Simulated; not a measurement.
# Ca2Au2Bi2, r2SCAN with spin-orbit coupling: a self-consistent calculation at fixed positions

Program: an electronic-structure code (development build), plane waves with its own PAW datasets. The cell is strained, with displaced atoms. It was generated, and needn't be a real material.

## Input

Lengths are in Å, energies in eV and positions fractional. Keys for the starting density, mixing and convergence are left out.

```yaml
crystal:
  lattice:
    - [-3.389201, 0.026185, 3.478096]
    - [3.303421, -0.038596, 3.392316]
    - [-0.064781, 6.787642, -0.012411]
  atoms:
    - { symbol: Ca, position: [0.993164, 0.994683, 0.997723] }
    - { symbol: Ca, position: [0.481183, 0.507298, 0.495281] }
    - { symbol: Au, position: [0.012164, 0.499828, 0.248734] }
    - { symbol: Au, position: [0.500761, 0.014167, 0.76637] }
    - { symbol: Bi, position: [0.007952, 0.991481, 0.507508] }
    - { symbol: Bi, position: [0.51671, 0.49632, 0.00049] }
kpoints:
  mp_grid: { grid: [4, 4, 3], shift: [0.5, 0.5, 0.0] }
magnetization:
  noncollinear: true
  spin_orbit: true
scf:
  occupations: { method: gaussian, width: 0.016 }
hamiltonian:
  pseudopotentials: { kind: paw_fr }
  xc: r2scan
basis:
  ecutwfc: 500
```

## Result

- Free energy: -54678.6657 eV per cell, -9113.1110 eV per atom (its zero depends on the PAW datasets)
- Energy extrapolated to zero smearing: -54678.6657 eV per cell
- Valence electrons: 88
- k-points at the start of the run: 24
- Spin: spinor wavefunctions, with every site's spin moment under 0.01 μB

Electrons near each atom are the smooth valence density's integral over a sphere (radii in Å: Ca 1.40, Au 1.40, Bi 1.40). The spheres may overlap, only waves up to 11 Å⁻¹ are summed, and the values aren't ionic charges.

| Atom | Electrons |
|---|---|
| Ca 1 | 8.52 |
| Ca 2 | 8.48 |
| Au 3 | 17.98 |
| Au 4 | 17.99 |
| Bi 5 | 12.98 |
| Bi 6 | 13.00 |

Long-wave Fourier components of the smooth valence density, as the integral over the cell of the density times exp(-iG·r), in electrons:

| h k l | d, Å | Re | Im |
|---|---|---|---|
| 0 0 1 | 6.787 | 1.92 | 0.35 |
| 1 0 0 | 4.854 | 0.08 | -1.08 |
| 0 1 0 | 4.733 | -0.06 | -0.46 |
| 1 0 1 | 3.969 | -9.24 | -25.1 |
| 1 0 -1 | 3.928 | -6.80 | 30.2 |
| 0 1 -1 | 3.912 | -6.47 | -30.1 |
| 0 1 1 | 3.853 | -3.97 | 27.9 |
| 1 1 0 | 3.434 | 4.44 | 2.41 |
| 0 0 2 | 3.393 | 4.55 | 2.07 |
| 1 -1 0 | 3.345 | 4.10 | -1.07 |
| 1 1 -1 | 3.069 | -1.14 | -0.91 |
| 1 1 1 | 3.059 | -1.54 | -0.20 |
| 1 -1 1 | 3.024 | 0.73 | -0.82 |
| 1 -1 -1 | 2.978 | -3.16 | -1.47 |

This state isn't known to be the ground state.
